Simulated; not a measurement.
# Ni4Si4Ta2, PBE: a self-consistent calculation at fixed positions

Program: an electronic-structure code (development build), plane waves with its own PAW datasets. The cell is a known structure type with other elements put in, at an estimated volume. It was generated, and needn't be a real material.

## Input

Lengths are in Å, energies in eV and positions fractional. Keys for the starting density, mixing and convergence are left out.

```yaml
crystal:
  lattice:
    - [2.981721, 2.454186, 0.0]
    - [2.981721, -2.454186, 0.0]
    - [0.0, 0.0, -10.394739]
  atoms:
    - { symbol: Ni, position: [0.2038, 0.2038, 0.0] }
    - { symbol: Ni, position: [0.7962, 0.7962, 0.5] }
    - { symbol: Ni, position: [0.7962, 0.7962, 0.0] }
    - { symbol: Ni, position: [0.2038, 0.2038, 0.5] }
    - { symbol: Si, position: [0.3117, 0.6883, 0.432] }
    - { symbol: Si, position: [0.6883, 0.3117, 0.932] }
    - { symbol: Si, position: [0.6883, 0.3117, 0.568] }
    - { symbol: Si, position: [0.3117, 0.6883, 0.068] }
    - { symbol: Ta, position: [0.2027, 0.7973, 0.75] }
    - { symbol: Ta, position: [0.7973, 0.2027, 0.25] }
kpoints:
  mp_grid: { grid: [5, 5, 2], shift: [0.5, 0.5, 0.5] }
magnetization:
  spin_polarized: false
scf:
  occupations: { method: fermi_dirac }
  lower_state_search: "off"
hamiltonian:
  pseudopotentials: { kind: paw }
  xc: pbe
basis:
  ecutwfc: 420
```

## Result

- Free energy: -45762.5928 eV per cell, -4576.2593 eV per atom (its zero depends on the PAW datasets)
- Energy extrapolated to zero smearing: -45762.5019 eV per cell
- Valence electrons: 114
- k-points at the start of the run: 9
- Spin: not polarised

Electrons near each atom are the smooth valence density's integral over a sphere (radii in Å: Ni 1.38, Si 1.40, Ta 1.40). The spheres may overlap, only waves up to 11 Å⁻¹ are summed, and the values aren't ionic charges.

| Atom | Electrons |
|---|---|
| Ni 1 | 18.74 |
| Ni 2 | 18.74 |
| Ni 3 | 18.74 |
| Ni 4 | 18.74 |
| Si 5 | 4.50 |
| Si 6 | 4.50 |
| Si 7 | 4.50 |
| Si 8 | 4.50 |
| Ta 9 | 10.62 |
| Ta 10 | 10.62 |

Long-wave Fourier components of the smooth valence density, as its integral over the cell times exp(-iG·r), in electrons:

| h k l | d, Å | Re | Im |
|---|---|---|---|
| 0 0 2 | 5.197 | 52.0 | 0.00 |
| 0 1 0 | 3.790 | 19.2 | 0.00 |
| 1 0 0 | 3.790 | 19.2 | 0.00 |
| 0 1 1 | 3.561 | -12.2 | 0.00 |
| 0 1 -1 | 3.561 | 12.2 | 0.00 |
| 1 0 1 | 3.561 | 12.2 | 0.00 |
| 1 0 -1 | 3.561 | -12.2 | 0.00 |
| 0 1 2 | 3.062 | 10.8 | 0.00 |
| 0 1 -2 | 3.062 | 10.8 | 0.00 |
| 1 0 2 | 3.062 | 10.8 | 0.00 |
| 1 0 -2 | 3.062 | 10.8 | 0.00 |
| 1 1 0 | 2.982 | -28.6 | 0.00 |
| 0 0 4 | 2.599 | 61.1 | 0.00 |
| 1 1 2 | 2.586 | -50.9 | 0.00 |

This state isn't known to be the ground state.
